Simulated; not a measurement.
# Cl2O5Sr3Co2, PBE: a self-consistent calculation at fixed positions

Program: an electronic-structure code (development build), plane waves with its own PAW datasets. The cell is a slab in vacuum. It was generated, and needn't be a real material.

## Input

Lengths are in Å, energies in eV and positions fractional. Keys for the starting density, mixing and convergence are left out.

```yaml
crystal:
  lattice:
    - [3.786785, 0.0, 0.0]
    - [2.088467, -12.021892, 0.0]
    - [0.0, 0.0, 11.009785]
  atoms:
    - { symbol: Cl, position: [0.25892, 0.437088, 0.210018] }
    - { symbol: Cl, position: [0.691101, 0.609432, 0.022787] }
    - { symbol: O, position: [0.507274, 0.026537, 0.301324] }
    - { symbol: Sr, position: [0.017538, 0.012805, 0.123063] }
    - { symbol: Sr, position: [0.148376, 0.714129, 0.161895] }
    - { symbol: Sr, position: [0.866568, 0.335217, 0.068138] }
    - { symbol: Co, position: [0.44275, 0.187377, 0.276947] }
    - { symbol: Co, position: [0.575618, 0.889858, 0.326822] }
    - { symbol: O, position: [0.099022, 0.859161, 0.326328] }
    - { symbol: O, position: [0.586032, 0.847593, 0.161745] }
    - { symbol: O, position: [0.891917, 0.203393, 0.259147] }
    - { symbol: O, position: [0.384731, 0.194178, 0.091654] }
kpoints:
  mp_grid: { grid: [5, 2, 1], shift: [0.0, 0.0, 0.0] }
magnetization:
  spin_polarized: false
scf:
  occupations: { method: fermi_dirac }
  lower_state_search: "off"
hamiltonian:
  pseudopotentials: { kind: paw }
  xc: pbe
basis:
  ecutwfc: 420
```

## Result

- Free energy: -25886.5284 eV per cell, -2157.2107 eV per atom (its zero depends on the PAW datasets)
- Energy extrapolated to zero smearing: -25886.3522 eV per cell
- Valence electrons: 108
- k-points at the start of the run: 6
- Spin: not polarised

Electrons near each atom are the smooth valence density's integral over a sphere (radii in Å: Cl 1.28, O 0.95, Sr 1.40, Co 1.39). The spheres may overlap, only waves up to 11 Å⁻¹ are summed, and the values aren't ionic charges.

| Atom | Electrons |
|---|---|
| Cl 1 | 6.27 |
| Cl 2 | 6.27 |
| O 3 | 5.69 |
| Sr 4 | 7.98 |
| Sr 5 | 8.11 |
| Sr 6 | 8.10 |
| Co 7 | 16.98 |
| Co 8 | 17.69 |
| O 9 | 5.59 |
| O 10 | 5.61 |
| O 11 | 5.62 |
| O 12 | 5.54 |

Long-wave Fourier components of the smooth valence density, as its integral over the cell times exp(-iG·r), in electrons:

| h k l | d, Å | Re | Im |
|---|---|---|---|
| 0 1 0 | 12.022 | 26.8 | -5.49 |
| 0 0 1 | 11.010 | 20.7 | -81.7 |
| 0 1 1 | 8.119 | -17.8 | -32.7 |
| 0 1 -1 | 8.119 | -6.97 | 22.4 |
| 0 2 0 | 6.011 | -12.6 | 6.93 |
| 0 0 2 | 5.505 | -34.2 | -8.77 |
| 0 2 1 | 5.276 | 3.12 | 1.91 |
| 0 2 -1 | 5.276 | -12.3 | -19.1 |
| 0 1 2 | 5.005 | -27.1 | 18.8 |
| 0 1 -2 | 5.005 | -16.3 | -8.69 |
| 0 2 2 | 4.060 | -1.98 | 1.04 |
| 0 2 -2 | 4.060 | 14.9 | -8.97 |
| 0 3 0 | 4.007 | -17.2 | 18.0 |
| 0 3 1 | 3.766 | 25.3 | 16.0 |

This state isn't known to be the ground state.
